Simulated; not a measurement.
# Cl6PdGa2, PBE: a self-consistent calculation at fixed positions

Program: an electronic-structure code (development build), plane waves with its own PAW datasets. The cell is a known structure type with other elements put in, at an estimated volume. It was generated, and needn't be a real material.

## Input

Lengths are in Å, energies in eV and positions fractional. Keys for the starting density, mixing and convergence are left out.

```yaml
crystal:
  lattice:
    - [0.0, 4.612793, 4.612793]
    - [4.612793, 0.0, 4.612793]
    - [4.612793, 4.612793, 0.0]
  atoms:
    - { symbol: Cl, position: [0.762, 0.238, 0.238] }
    - { symbol: Cl, position: [0.238, 0.762, 0.238] }
    - { symbol: Cl, position: [0.238, 0.762, 0.762] }
    - { symbol: Cl, position: [0.762, 0.238, 0.762] }
    - { symbol: Cl, position: [0.238, 0.238, 0.762] }
    - { symbol: Cl, position: [0.762, 0.762, 0.238] }
    - { symbol: Pd, position: [0.0, 0.0, 0.0] }
    - { symbol: Ga, position: [0.25, 0.25, 0.25] }
    - { symbol: Ga, position: [0.75, 0.75, 0.75] }
kpoints:
  mp_grid: { grid: [4, 4, 4], shift: [0.0, 0.0, 0.0] }
magnetization:
  spin_polarized: false
scf:
  occupations: { method: gaussian, width: 0.1507 }
  lower_state_search: "off"
hamiltonian:
  pseudopotentials: { kind: paw }
  xc: pbe
basis:
  ecutwfc: 420
```

## Result

- Free energy: -21019.6424 eV per cell, -2335.5158 eV per atom (its zero depends on the PAW datasets)
- Energy extrapolated to zero smearing: -21019.6424 eV per cell
- Valence electrons: 86
- k-points at the start of the run: 8
- Spin: not polarised

Electrons near each atom are the smooth valence density's integral over a sphere (radii in Å: Cl 1.28, Pd 1.40, Ga 1.40). The spheres may overlap, only waves up to 11 Å⁻¹ are summed, and the values aren't ionic charges.

| Atom | Electrons |
|---|---|
| Cl 1 | 6.28 |
| Cl 2 | 6.28 |
| Cl 3 | 6.28 |
| Cl 4 | 6.28 |
| Cl 5 | 6.28 |
| Cl 6 | 6.28 |
| Pd 7 | 18.11 |
| Ga 8 | 11.43 |
| Ga 9 | 11.43 |

Long-wave Fourier components of the smooth valence density, as its integral over the cell times exp(-iG·r), in electrons:

| h k l | d, Å | Re | Im |
|---|---|---|---|
| 0 0 1 | 5.326 | 17.9 | 0.00 |
| 0 1 0 | 5.326 | 17.9 | 0.00 |
| 1 0 0 | 5.326 | 17.9 | 0.00 |
| 1 1 1 | 5.326 | 17.9 | 0.00 |
| 0 1 1 | 4.613 | 3.55 | 0.00 |
| 1 0 1 | 4.613 | 3.55 | 0.00 |
| 1 1 0 | 4.613 | 3.55 | 0.00 |
| 1 1 2 | 3.262 | 23.2 | 0.00 |
| 1 2 1 | 3.262 | 23.2 | 0.00 |
| 1 -1 0 | 3.262 | 23.2 | 0.00 |
| 2 1 1 | 3.262 | 23.2 | 0.00 |
| 0 1 -1 | 3.262 | 23.2 | 0.00 |
| 1 0 -1 | 3.262 | 23.2 | 0.00 |
| 0 1 2 | 2.782 | 10.3 | 0.00 |

This state isn't known to be the ground state.
